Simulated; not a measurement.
# Sc2Ca2Na2, a composed functional: a self-consistent calculation at fixed positions

Program: an electronic-structure code (development build), plane waves with its own PAW datasets. The cell is a known structure type with other elements put in, at an estimated volume, with no exact symmetry. It was generated, and needn't be a real material.

## Input

Lengths are in Å, energies in eV and positions fractional. Keys for the starting density, mixing and convergence are left out.

```yaml
crystal:
  lattice:
    - [-0.02389652, 4.2372771, 0.06084915]
    - [4.17407487, -0.02389652, -0.00727371]
    - [2.08845166, 1.99490836, -8.05799782]
  atoms:
    - { symbol: Sc, position: [0.487068, 0.004506, 0.002639] }
    - { symbol: Sc, position: [0.990811, 0.448285, 0.011887] }
    - { symbol: Ca, position: [0.306368, 0.347162, 0.360627] }
    - { symbol: Ca, position: [0.668596, 0.63471, 0.65516] }
    - { symbol: Na, position: [0.120802, 0.15727, 0.74075] }
    - { symbol: Na, position: [0.893801, 0.876541, 0.260352] }
kpoints:
  mp_grid: { grid: [4, 5, 3], shift: [0.0, 0.5, 0.0] }
magnetization:
  spin_polarized: false
scf:
  occupations: { method: gaussian, width: 0.2415 }
  lower_state_search: "off"
hamiltonian:
  pseudopotentials: { kind: paw }
  xc: { exchange: slater, correlation: lyp }
basis:
  ecutwfc: 420
```

## Result

- Free energy: -10549.7341 eV per cell, -1758.2890 eV per atom (its zero depends on the PAW datasets)
- Energy extrapolated to zero smearing: -10549.6204 eV per cell
- Valence electrons: 60
- k-points at the start of the run: 31
- Spin: not polarised

Electrons near each atom are the smooth valence density's integral over a sphere (radii in Å: Sc 1.40, Ca 1.40, Na 1.40). The spheres may overlap, only waves up to 11 Å⁻¹ are summed, and the values aren't ionic charges.

| Atom | Electrons |
|---|---|
| Sc 1 | 9.64 |
| Sc 2 | 9.65 |
| Ca 3 | 8.49 |
| Ca 4 | 8.50 |
| Na 5 | 8.63 |
| Na 6 | 8.64 |

Long-wave Fourier components of the smooth valence density, as its integral over the cell times exp(-iG·r), in electrons:

| h k l | d, Å | Re | Im |
|---|---|---|---|
| 0 0 1 | 8.082 | 8.22 | -0.38 |
| 1 0 0 | 4.126 | 5.39 | -1.17 |
| 1 0 1 | 4.069 | 2.42 | -1.28 |
| 0 1 1 | 4.044 | 7.42 | -3.53 |
| 0 0 2 | 4.041 | -2.93 | -0.94 |
| 0 1 0 | 4.038 | 1.22 | -4.24 |
| 1 0 -1 | 3.377 | 2.12 | 2.15 |
| 0 1 2 | 3.305 | 1.31 | -0.95 |
| 0 1 -1 | 3.295 | 1.36 | -0.30 |
| 1 0 2 | 3.285 | 0.40 | -0.58 |
| 1 -1 0 | 2.990 | 11.6 | 1.96 |
| 1 1 1 | 2.956 | 11.7 | -3.16 |
| 1 -1 -1 | 2.825 | -18.3 | -0.11 |
| 1 1 0 | 2.792 | -16.2 | -3.07 |

This state isn't known to be the ground state.
